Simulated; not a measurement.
# Rh6Tl2, PBE0: a self-consistent calculation at fixed positions

Program: an electronic-structure code (development build), plane waves with its own PAW datasets. The cell is a known structure type with other elements put in, at an estimated volume. It was generated, and needn't be a real material.

## Input

Lengths are in Å, energies in eV and positions fractional. Keys for the starting density, mixing and convergence are left out.

```yaml
crystal:
  lattice:
    - [5.713729, 0.0, 0.0]
    - [0.0, 4.770467, 0.0]
    - [0.0, 0.0, 5.018694]
  atoms:
    - { symbol: Rh, position: [0.25, 0.0, 0.157] }
    - { symbol: Rh, position: [0.75, 0.0, 0.157] }
    - { symbol: Rh, position: [0.75, 0.5, 0.843] }
    - { symbol: Rh, position: [0.25, 0.5, 0.843] }
    - { symbol: Rh, position: [0.0, 0.5, 0.343] }
    - { symbol: Rh, position: [0.5, 0.0, 0.657] }
    - { symbol: Tl, position: [0.0, 0.0, 0.657] }
    - { symbol: Tl, position: [0.5, 0.5, 0.343] }
kpoints:
  mp_grid: { grid: [2, 2, 2], shift: [0, 0, 0] }
magnetization:
  spin_polarized: false
scf:
  occupations: { method: gaussian, width: 0.1305 }
hamiltonian:
  pseudopotentials: { kind: paw }
  xc: pbe0
basis:
  ecutwfc: 420
```

## Result

The hybrid ran on the mesh above. Its free energy and density were then corrected to a 3×4×4 mesh, by adding the change that a PBE run showed between the two meshes.

- Free energy: -61312.7753 eV per cell, -7664.0969 eV per atom (its zero depends on the PAW datasets)
- Valence electrons: 128
- k-points at the start of the run: 8
- Spin: not polarised

Electrons near each atom are the smooth valence density's integral over a sphere (radii in Å: Rh 1.40, Tl 1.40). The spheres may overlap, only waves up to 11 Å⁻¹ are summed, and the values aren't ionic charges.

| Atom | Electrons |
|---|---|
| Rh 1 | 16.11 |
| Rh 2 | 16.11 |
| Rh 3 | 16.11 |
| Rh 4 | 16.11 |
| Rh 5 | 16.09 |
| Rh 6 | 16.09 |
| Tl 7 | 11.41 |
| Tl 8 | 11.41 |

Long-wave Fourier components of the smooth valence density, as its integral over the cell times exp(-iG·r), in electrons:

| h k l | d, Å | Re | Im |
|---|---|---|---|
| 0 0 1 | 5.019 | 4.63 | 0.00 |
| 1 0 1 | 3.771 | 0.00 | -6.79 |
| 1 0 -1 | 3.771 | 0.00 | 6.79 |
| 1 1 0 | 3.662 | -8.09 | 0.00 |
| 1 -1 0 | 3.662 | -8.09 | 0.00 |
| 0 1 1 | 3.458 | 0.00 | -6.72 |
| 0 1 -1 | 3.458 | 0.00 | 6.72 |
| 1 1 1 | 2.958 | 4.20 | 0.00 |
| 1 1 -1 | 2.958 | 4.20 | 0.00 |
| 1 -1 1 | 2.958 | 4.20 | 0.00 |
| 1 -1 -1 | 2.958 | 4.20 | 0.00 |
| 2 0 0 | 2.857 | -7.42 | 0.00 |
| 0 0 2 | 2.509 | -25.4 | 0.00 |
| 2 0 1 | 2.483 | -35.4 | 0.00 |

This state isn't known to be the ground state.
